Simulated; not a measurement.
# CrNaSe2, r2SCAN: a self-consistent calculation at fixed positions

Program: an electronic-structure code (development build), plane waves with its own PAW datasets. The cell is a known structure type with other elements put in, at an estimated volume. It was generated, and needn't be a real material.

## Input

Lengths are in Å, energies in eV and positions fractional. Keys for the starting density, mixing and convergence are left out.

```yaml
crystal:
  lattice:
    - [0.0, -1.920761, 3.176837]
    - [0.95457, -3.58754, 0.0]
    - [7.218771, 0.0, 0.0]
  atoms:
    - { symbol: Cr, position: [0.0, 0.0, 0.0] }
    - { symbol: Na, position: [0.5, 0.0, 0.5] }
    - { symbol: Se, position: [0.264, 0.472, 0.792] }
    - { symbol: Se, position: [0.736, 0.528, 0.208] }
kpoints:
  mp_grid: { grid: [6, 6, 3], shift: [0.0, 0.5, 0.5] }
magnetization:
  spin_polarized: false
scf:
  occupations: { method: fermi_dirac }
  lower_state_search: "off"
hamiltonian:
  pseudopotentials: { kind: paw }
  xc: r2scan
basis:
  ecutwfc: 500
```

## Result

- Free energy: -15829.6267 eV per cell, -3957.4067 eV per atom (its zero depends on the PAW datasets)
- Energy extrapolated to zero smearing: -15829.5128 eV per cell
- Valence electrons: 55
- k-points at the start of the run: 33
- Spin: not polarised

Electrons near each atom are the smooth valence density's integral over a sphere (radii in Å: Cr 1.40, Na 1.40, Se 1.40). The spheres may overlap, only waves up to 11 Å⁻¹ are summed, and the values aren't ionic charges.

| Atom | Electrons |
|---|---|
| Cr 1 | 13.16 |
| Na 2 | 8.30 |
| Se 3 | 15.13 |
| Se 4 | 15.13 |

Long-wave Fourier components of the smooth valence density, as its integral over the cell times exp(-iG·r), in electrons:

| h k l | d, Å | Re | Im |
|---|---|---|---|
| 0 0 1 | 6.893 | 12.2 | 0.00 |
| 0 0 2 | 3.447 | -3.45 | 0.00 |
| 1 0 0 | 3.177 | 0.91 | 0.00 |
| 0 1 1 | 3.177 | 0.91 | 0.00 |
| 1 1 0 | 3.177 | 0.91 | 0.00 |
| 1 0 -1 | 3.070 | -5.66 | 0.00 |
| 1 1 1 | 3.070 | -5.66 | 0.00 |
| 0 1 0 | 3.070 | -5.66 | 0.00 |
| 1 0 1 | 2.730 | 34.3 | 0.00 |
| 0 1 2 | 2.730 | 34.3 | 0.00 |
| 1 1 -1 | 2.730 | 34.3 | 0.00 |
| 1 0 -2 | 2.538 | -6.12 | 0.00 |
| 1 1 2 | 2.538 | -6.12 | 0.00 |
| 0 1 -1 | 2.538 | -6.12 | 0.00 |

This state isn't known to be the ground state.
